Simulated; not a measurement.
# Si2ThMn2, PBE: a self-consistent calculation at fixed positions

Program: an electronic-structure code (development build), plane waves with its own PAW datasets. The cell is strained, with displaced atoms. It was generated, and needn't be a real material.

## Input

Lengths are in Å, energies in eV and positions fractional. Keys for the starting density, mixing and convergence are left out.

```yaml
crystal:
  lattice:
    - [-0.019069, 3.8899, 0.098043]
    - [3.969209, -0.019069, -0.013183]
    - [1.992291, 1.807344, -5.173231]
  atoms:
    - { symbol: Si, position: [0.382191, 0.345261, 0.242831] }
    - { symbol: Si, position: [0.652527, 0.598299, 0.737607] }
    - { symbol: Th, position: [0.975236, 0.058501, 0.000943] }
    - { symbol: Mn, position: [0.749376, 0.240044, 0.523349] }
    - { symbol: Mn, position: [0.207725, 0.742399, 0.52301] }
kpoints:
  mp_grid: { grid: [5, 5, 4], shift: [0.5, 0.5, 0.0] }
magnetization:
  spin_polarized: false
scf:
  occupations: { method: fermi_dirac }
  lower_state_search: "off"
hamiltonian:
  pseudopotentials: { kind: paw }
  xc: pbe
basis:
  ecutwfc: 420
```

## Result

- Free energy: -22304.3564 eV per cell, -4460.8713 eV per atom (its zero depends on the PAW datasets)
- Energy extrapolated to zero smearing: -22304.2415 eV per cell
- Valence electrons: 50
- k-points at the start of the run: 51
- Spin: not polarised

Electrons near each atom are the smooth valence density's integral over a sphere (radii in Å: Si 1.40, Th 1.40, Mn 1.40). The spheres may overlap, only waves up to 11 Å⁻¹ are summed, and the values aren't ionic charges.

| Atom | Electrons |
|---|---|
| Si 1 | 3.76 |
| Si 2 | 4.24 |
| Th 3 | 8.68 |
| Mn 4 | 14.97 |
| Mn 5 | 15.00 |

Long-wave Fourier components of the smooth valence density, as its integral over the cell times exp(-iG·r), in electrons:

| h k l | d, Å | Re | Im |
|---|---|---|---|
| 0 0 1 | 5.211 | -18.2 | 3.81 |
| 0 1 1 | 3.717 | 2.59 | -2.71 |
| 1 0 0 | 3.702 | 6.19 | 1.57 |
| 0 1 0 | 3.701 | 2.87 | -2.49 |
| 1 0 1 | 3.583 | -0.32 | 0.96 |
| 1 -1 0 | 2.790 | -15.2 | -0.53 |
| 1 1 1 | 2.764 | -14.8 | -1.31 |
| 1 0 -1 | 2.656 | 1.56 | -0.46 |
| 0 1 2 | 2.622 | 3.66 | -0.72 |
| 0 1 -1 | 2.606 | 3.40 | -0.88 |
| 0 0 2 | 2.605 | 19.3 | -5.68 |
| 1 0 2 | 2.528 | 5.71 | -0.03 |
| 1 -1 -1 | 2.502 | 19.6 | 5.33 |
| 1 1 0 | 2.474 | 19.8 | 2.91 |

This state isn't known to be the ground state.
